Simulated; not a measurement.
# Ir4Sb4S4, a composed functional +U: a self-consistent calculation at fixed positions

Program: an electronic-structure code (development build), plane waves with its own PAW datasets. The cell is strained, with displaced atoms. It was generated, and needn't be a real material.

## Input

Lengths are in Å, energies in eV and positions fractional. Keys for the starting density, mixing and convergence are left out.

```yaml
crystal:
  lattice:
    - [6.158713, -0.107071, -0.13444]
    - [-0.107071, 6.065196, -0.033482]
    - [-0.13444, -0.033482, 6.058892]
  atoms:
    - { symbol: Ir, position: [0.008816, 0.28268, 0.995243] }
    - { symbol: Ir, position: [0.00566, 0.716885, 0.525325] }
    - { symbol: Ir, position: [0.473299, 0.244839, 0.52823] }
    - { symbol: Ir, position: [0.491234, 0.727599, 0.988687] }
    - { symbol: Sb, position: [0.374564, 0.646567, 0.393252] }
    - { symbol: Sb, position: [0.651998, 0.40084, 0.911323] }
    - { symbol: Sb, position: [0.121255, 0.612955, 0.917205] }
    - { symbol: Sb, position: [0.876438, 0.336098, 0.333662] }
    - { symbol: S, position: [0.64123, 0.877881, 0.650612] }
    - { symbol: S, position: [0.378158, 0.103249, 0.073216] }
    - { symbol: S, position: [0.840735, 0.915913, 0.139571] }
    - { symbol: S, position: [0.086739, 0.138294, 0.634154] }
kpoints:
  mp_grid: { grid: [3, 3, 3], shift: [0.5, 0.5, 0.5] }
magnetization:
  spin_polarized: false
scf:
  occupations: { method: fermi_dirac }
  lower_state_search: "off"
hamiltonian:
  pseudopotentials: { kind: paw }
  xc: { exchange: r2scan, correlation: pbe }
  hubbard: { projectors: atomic, sites: [{ species: Ir, l: d, u_eff: 0.77 }] }
basis:
  ecutwfc: 500
```

## Result

- Free energy: -77403.1629 eV per cell, -6450.2636 eV per atom (its zero depends on the PAW datasets)
- Energy extrapolated to zero smearing: -77403.1578 eV per cell
- Valence electrons: 152
- k-points at the start of the run: 14
- Spin: not polarised

Electrons near each atom are the smooth valence density's integral over a sphere (radii in Å: Ir 1.40, Sb 1.40, S 1.32). The spheres may overlap, only waves up to 11 Å⁻¹ are summed, and the values aren't ionic charges.

| Atom | Electrons |
|---|---|
| Ir 1 | 16.91 |
| Ir 2 | 16.08 |
| Ir 3 | 15.86 |
| Ir 4 | 16.51 |
| Sb 5 | 13.23 |
| Sb 6 | 13.59 |
| Sb 7 | 13.80 |
| Sb 8 | 13.48 |
| S 9 | 5.39 |
| S 10 | 5.35 |
| S 11 | 5.32 |
| S 12 | 5.43 |

Eigenvalues of the Hubbard occupation matrices (for one spin):

- Ir 1 5d: 0.83 0.84 0.94 0.94 0.96
- Ir 2 5d: 0.76 0.77 0.94 0.95 0.96
- Ir 3 5d: 0.71 0.74 0.96 0.96 0.96
- Ir 4 5d: 0.79 0.81 0.94 0.95 0.96

Long-wave Fourier components of the smooth valence density, as its integral over the cell times exp(-iG·r), in electrons:

| h k l | d, Å | Re | Im |
|---|---|---|---|
| 1 0 0 | 6.151 | 2.34 | -1.21 |
| 0 1 0 | 6.062 | -27.5 | -0.92 |
| 0 0 1 | 6.054 | 7.13 | 2.27 |
| 1 0 -1 | 4.414 | -0.34 | 5.79 |
| 1 -1 0 | 4.396 | -19.0 | 6.79 |
| 0 1 -1 | 4.310 | -4.70 | -1.22 |
| 0 1 1 | 4.258 | -10.0 | -1.73 |
| 1 1 0 | 4.243 | 10.4 | -4.41 |
| 1 0 1 | 4.222 | 3.28 | 1.69 |
| 1 -1 -1 | 3.596 | -15.5 | 19.2 |
| 1 1 -1 | 3.541 | 11.1 | -24.2 |
| 1 -1 1 | 3.519 | 9.20 | 27.9 |
| 1 1 1 | 3.413 | -10.1 | -33.5 |
| 2 0 0 | 3.076 | 37.6 | 3.31 |

This state isn't known to be the ground state.
